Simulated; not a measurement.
# B2ErCo2KBrO3, r2SCAN: a self-consistent calculation at fixed positions

Program: an electronic-structure code (development build), plane waves with its own PAW datasets. The cell is a stack of two films. It was generated, and needn't be a real material.

## Input

Lengths are in Å, energies in eV and positions fractional. Keys for the starting density, mixing and convergence are left out.

```yaml
crystal:
  lattice:
    - [4.073935, -0.046245, -0.040148]
    - [0.114247, 4.019627, -0.00551]
    - [-0.098032, -0.009608, 10.002351]
  atoms:
    - { symbol: B, position: [0.473937, 0.759854, 0.233281] }
    - { symbol: B, position: [0.469773, 0.746447, 0.030691] }
    - { symbol: Er, position: [0.98554, 0.234606, 0.144016] }
    - { symbol: Co, position: [0.992295, 0.711399, 0.33311] }
    - { symbol: Co, position: [0.476206, 0.24583, 0.319018] }
    - { symbol: K, position: [0.340394, 0.699722, 0.782642] }
    - { symbol: Br, position: [0.789288, 0.138373, 0.500564] }
    - { symbol: O, position: [0.450341, 0.178449, 0.547978] }
    - { symbol: O, position: [0.852753, 0.779514, 0.517837] }
    - { symbol: O, position: [0.890545, 0.23911, 0.850568] }
kpoints:
  mp_grid: { grid: [5, 5, 2], shift: [0.0, 0.0, 0.0] }
magnetization:
  spin_polarized: false
scf:
  occupations: { method: fermi_dirac }
  lower_state_search: standard
hamiltonian:
  pseudopotentials: { kind: paw }
  xc: r2scan
basis:
  ecutwfc: 500
```

## Result

- Free energy: -28698.9747 eV per cell, -2869.8975 eV per atom (its zero depends on the PAW datasets)
- Energy extrapolated to zero smearing: -28698.7134 eV per cell
- Valence electrons: 96
- k-points at the start of the run: 26
- Spin: not polarised

Electrons near each atom are the smooth valence density's integral over a sphere (radii in Å: B 1.15, Er 1.40, Co 1.39, K 1.40, Br 1.40, O 0.95). The spheres may overlap, only waves up to 11 Å⁻¹ are summed, and the values aren't ionic charges.

| Atom | Electrons |
|---|---|
| B 1 | 2.68 |
| B 2 | 2.14 |
| Er 3 | 19.96 |
| Co 4 | 16.77 |
| Co 5 | 16.92 |
| K 6 | 7.86 |
| Br 7 | 9.48 |
| O 8 | 6.02 |
| O 9 | 6.09 |
| O 10 | 5.35 |

Long-wave Fourier components of the smooth valence density, as its integral over the cell times exp(-iG·r), in electrons:

| h k l | d, Å | Re | Im |
|---|---|---|---|
| 0 0 1 | 10.001 | -11.7 | -33.5 |
| 0 0 2 | 5.000 | -15.8 | 9.33 |
| 1 0 0 | 4.073 | 13.2 | 3.75 |
| 0 1 0 | 4.021 | 2.68 | -15.4 |
| 1 0 -1 | 3.798 | 7.58 | 7.46 |
| 1 0 1 | 3.747 | 11.4 | -15.3 |
| 0 1 -1 | 3.733 | 9.42 | -9.13 |
| 0 1 1 | 3.728 | -15.2 | -8.35 |
| 0 0 3 | 3.334 | -5.56 | 0.67 |
| 1 0 -2 | 3.189 | -1.25 | 17.1 |
| 0 1 -2 | 3.137 | 20.0 | 6.53 |
| 0 1 2 | 3.130 | -7.01 | -4.33 |
| 1 0 2 | 3.128 | 0.74 | 0.68 |
| 1 1 0 | 2.886 | 1.30 | 10.6 |

This state isn't known to be the ground state.
